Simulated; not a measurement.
# ErH2, a composed functional: a self-consistent calculation at fixed positions

Program: an electronic-structure code (development build), plane waves with its own PAW datasets. The cell is a known structure type with other elements put in, at an estimated volume. It was generated, and needn't be a real material.

## Input

Lengths are in Å, energies in eV and positions fractional. Keys for the starting density, mixing and convergence are left out.

```yaml
crystal:
  lattice:
    - [0.0, 2.485116, 2.485116]
    - [2.485116, 0.0, 2.485116]
    - [2.485116, 2.485116, 0.0]
  atoms:
    - { symbol: Er, position: [0.0, 0.0, 0.0], spin: 3.0 }
    - { symbol: H, position: [0.25, 0.25, 0.25] }
    - { symbol: H, position: [0.75, 0.75, 0.75] }
kpoints:
  mp_grid: { grid: [4, 4, 4], shift: [0, 0, 0] }
magnetization:
  spin_polarized: true
scf:
  occupations: { method: fermi_dirac }
hamiltonian:
  pseudopotentials: { kind: paw }
  xc: { exchange: pbesol, correlation: pbesol, exx: { coeff: 0.258 } }
basis:
  ecutwfc: 420
```

## Result

The hybrid ran on the mesh above. Its free energy and density were then corrected to a 6×6×6 mesh, by adding the change that a PBEsol run showed between the two meshes.

- Free energy: -12038.1165 eV per cell, -4012.7055 eV per atom (its zero depends on the PAW datasets)
- Valence electrons: 24
- Spin: collinear
- Total spin moment of the cell: about 3.2 μB

Electrons near each atom are the smooth valence density's integral over a sphere (radii in Å: Er 1.40, H 0.66). The spheres may overlap, only waves up to 11 Å⁻¹ are summed, and the values aren't ionic charges. The spin moments are the program's own, from other spheres that don't overlap.

| Atom | Electrons | Spin moment, μB |
|---|---|---|
| Er 1 | 19.96 | 2.97 |
| H 2 | 0.72 | 0.00 |
| H 3 | 0.72 | 0.00 |

Long-wave Fourier components of the smooth valence density, as its integral over the cell times exp(-iG·r), in electrons:

| h k l | d, Å | Re | Im |
|---|---|---|---|
| 0 0 1 | 2.870 | 13.9 | 0.00 |
| 0 1 0 | 2.870 | 13.9 | 0.00 |
| 1 0 0 | 2.870 | 13.9 | 0.00 |
| 1 1 1 | 2.870 | 13.9 | 0.00 |
| 0 1 1 | 2.485 | 11.2 | 0.00 |
| 1 0 1 | 2.485 | 11.2 | 0.00 |
| 1 1 0 | 2.485 | 11.2 | 0.00 |
| 0 1 -1 | 1.757 | 9.34 | 0.00 |
| 1 0 -1 | 1.757 | 9.34 | 0.00 |
| 1 1 2 | 1.757 | 9.34 | 0.00 |
| 1 2 1 | 1.757 | 9.35 | 0.00 |
| 1 -1 0 | 1.757 | 9.35 | 0.00 |
| 2 1 1 | 1.757 | 9.35 | 0.00 |
| 0 1 2 | 1.499 | 6.56 | 0.00 |

This state isn't known to be the ground state. An open f shell has many self-consistent states, and a run often ends in a higher one.
